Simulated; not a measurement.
# Zn2SiEu2, PBE: a self-consistent calculation at fixed positions

Program: an electronic-structure code (development build), plane waves with its own PAW datasets. The cell is a crystal's, with a point defect. It was generated, and needn't be a real material.

## Input

Lengths are in Å, energies in eV and positions fractional. Keys for the starting density, mixing and convergence are left out.

```yaml
crystal:
  lattice:
    - [2.148047, 3.711476, 0.000681]
    - [-2.151901, 3.713701, -0.010539]
    - [0.02247, -0.011399, 8.608757]
  atoms:
    - { symbol: Zn, position: [0.337464, 0.345732, 0.256134] }
    - { symbol: Zn, position: [0.679913, 0.649207, 0.754566] }
    - { symbol: Si, position: [0.3479, 0.315375, 0.736366] }
    - { symbol: Eu, position: [0.998827, 0.963454, 0.012523] }
    - { symbol: Eu, position: [0.000329, 0.00449, 0.511182] }
kpoints:
  mp_grid: { grid: [5, 5, 2], shift: [0.5, 0.5, 0.0] }
magnetization:
  spin_polarized: true
scf:
  occupations: { method: fermi_dirac }
hamiltonian:
  pseudopotentials: { kind: paw }
  xc: pbe
basis:
  ecutwfc: 420
```

## Result

- Free energy: -24808.4013 eV per cell, -4961.6803 eV per atom (its zero depends on the PAW datasets)
- Energy extrapolated to zero smearing: -24808.3020 eV per cell
- Valence electrons: 62
- k-points at the start of the run: 26
- Spin: collinear
- Total spin moment of the cell: about 14.5 μB

Electrons near each atom are the smooth valence density's integral over a sphere (radii in Å: Zn 1.40, Si 1.40, Eu 1.40). The spheres may overlap, only waves up to 11 Å⁻¹ are summed, and the values aren't ionic charges. The spin moments are the program's own, from other spheres that don't overlap.

| Atom | Electrons | Spin moment, μB |
|---|---|---|
| Zn 1 | 11.03 | 0.07 |
| Zn 2 | 11.42 | 0.02 |
| Si 3 | 3.31 | -0.04 |
| Eu 4 | 14.73 | 6.83 |
| Eu 5 | 14.78 | 6.77 |

Long-wave Fourier components of the smooth valence density, as its integral over the cell times exp(-iG·r), in electrons:

| h k l | d, Å | Re | Im |
|---|---|---|---|
| 0 0 1 | 8.609 | -0.43 | 3.36 |
| 0 0 2 | 4.304 | 2.60 | -2.77 |
| 0 1 0 | 3.723 | 10.9 | 0.46 |
| 1 0 0 | 3.719 | 12.8 | -0.90 |
| 1 1 0 | 3.713 | 13.2 | 4.18 |
| 0 1 -1 | 3.424 | 12.8 | 4.24 |
| 1 0 1 | 3.418 | -14.4 | 0.68 |
| 1 1 -1 | 3.412 | -15.2 | 3.62 |
| 1 0 -1 | 3.410 | 14.7 | 0.81 |
| 0 1 1 | 3.410 | -13.2 | 2.50 |
| 1 1 1 | 3.406 | 14.8 | 0.74 |
| 0 0 3 | 2.869 | 0.44 | -0.99 |
| 0 1 -2 | 2.824 | 27.4 | 5.90 |
| 1 0 2 | 2.819 | 26.3 | -2.94 |

This state isn't known to be the ground state.
